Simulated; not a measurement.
# Rb4Nb4O12, PBE: a self-consistent calculation at fixed positions

Program: an electronic-structure code (development build), plane waves with its own PAW datasets. The cell is disordered. It was generated, and needn't be a real material.

## Input

Lengths are in Å, energies in eV and positions fractional. Keys for the starting density, mixing and convergence are left out.

```yaml
crystal:
  lattice:
    - [6.568243, 0.372576, 0.92137]
    - [-0.125298, 7.202524, -2.14277]
    - [0.36533, 0.196308, 6.502638]
  atoms:
    - { symbol: Rb, position: [0.438364, 0.36224, 0.408697] }
    - { symbol: Rb, position: [0.007339, 0.628559, 0.751567] }
    - { symbol: Rb, position: [0.614159, 0.839596, 0.281166] }
    - { symbol: Rb, position: [0.074323, 0.955502, 0.447711] }
    - { symbol: Nb, position: [0.052911, 0.180657, 0.940974] }
    - { symbol: Nb, position: [0.28314, 0.579874, 0.102924] }
    - { symbol: Nb, position: [0.686721, 0.375022, 0.94554] }
    - { symbol: Nb, position: [0.888629, 0.496627, 0.293155] }
    - { symbol: O, position: [0.389472, 0.087846, 0.583684] }
    - { symbol: O, position: [0.364796, 0.275253, 0.018229] }
    - { symbol: O, position: [0.56247, 0.876789, 0.90423] }
    - { symbol: O, position: [0.229952, 0.911266, 0.775846] }
    - { symbol: O, position: [0.055247, 0.292345, 0.418021] }
    - { symbol: O, position: [0.967274, 0.912308, 0.078912] }
    - { symbol: O, position: [0.458889, 0.999603, 0.76925] }
    - { symbol: O, position: [0.596317, 0.083113, 0.065896] }
    - { symbol: O, position: [0.31966, 0.816297, 0.946443] }
    - { symbol: O, position: [0.458371, 0.256258, 0.756824] }
    - { symbol: O, position: [0.245833, 0.37975, 0.796672] }
    - { symbol: O, position: [0.257816, 0.121031, 0.154489] }
kpoints:
  mp_grid: { grid: [3, 3, 3], shift: [0.0, 0.5, 0.5] }
magnetization:
  spin_polarized: false
scf:
  occupations: { method: fermi_dirac }
  lower_state_search: "off"
hamiltonian:
  pseudopotentials: { kind: paw }
  xc: pbe
basis:
  ecutwfc: 420
```

## Result

- Free energy: -38045.0058 eV per cell, -1902.2503 eV per atom (its zero depends on the PAW datasets)
- Energy extrapolated to zero smearing: -38044.7557 eV per cell
- Valence electrons: 160
- k-points at the start of the run: 14
- Spin: not polarised

Electrons near each atom are the smooth valence density's integral over a sphere (radii in Å: Rb 1.40, Nb 1.40, O 0.95). The spheres may overlap, only waves up to 11 Å⁻¹ are summed, and the values aren't ionic charges.

| Atom | Electrons |
|---|---|
| Rb 1 | 7.65 |
| Rb 2 | 7.60 |
| Rb 3 | 7.59 |
| Rb 4 | 7.60 |
| Nb 5 | 11.11 |
| Nb 6 | 11.29 |
| Nb 7 | 11.31 |
| Nb 8 | 11.30 |
| O 9 | 5.59 |
| O 10 | 5.63 |
| O 11 | 5.45 |
| O 12 | 5.53 |
| O 13 | 5.43 |
| O 14 | 5.47 |
| O 15 | 5.51 |
| O 16 | 5.42 |
| O 17 | 5.49 |
| O 18 | 5.63 |
| O 19 | 5.62 |
| O 20 | 5.44 |

Long-wave Fourier components of the smooth valence density, as the integral over the cell of the density times exp(-iG·r), in electrons:

| h k l | d, Å | Re | Im |
|---|---|---|---|
| 0 1 0 | 7.255 | 5.44 | -20.3 |
| 1 0 0 | 6.506 | -5.38 | -26.6 |
| 0 0 1 | 6.168 | 34.3 | 0.77 |
| 0 1 -1 | 5.455 | -2.67 | -14.3 |
| 1 0 1 | 5.009 | 3.29 | -12.7 |
| 1 1 0 | 4.970 | -15.1 | -3.18 |
| 1 -1 0 | 4.726 | -3.83 | -14.1 |
| 1 -1 1 | 4.503 | 6.52 | -0.29 |
| 0 1 1 | 4.190 | 6.29 | 7.73 |
| 1 0 -1 | 4.084 | -19.5 | 5.70 |
| 1 1 -1 | 3.918 | 12.3 | 2.79 |
| 1 1 1 | 3.824 | 7.96 | 0.06 |
| 0 2 0 | 3.627 | 6.25 | 16.0 |
| 0 2 -1 | 3.559 | -2.65 | 7.23 |

This state isn't known to be the ground state.
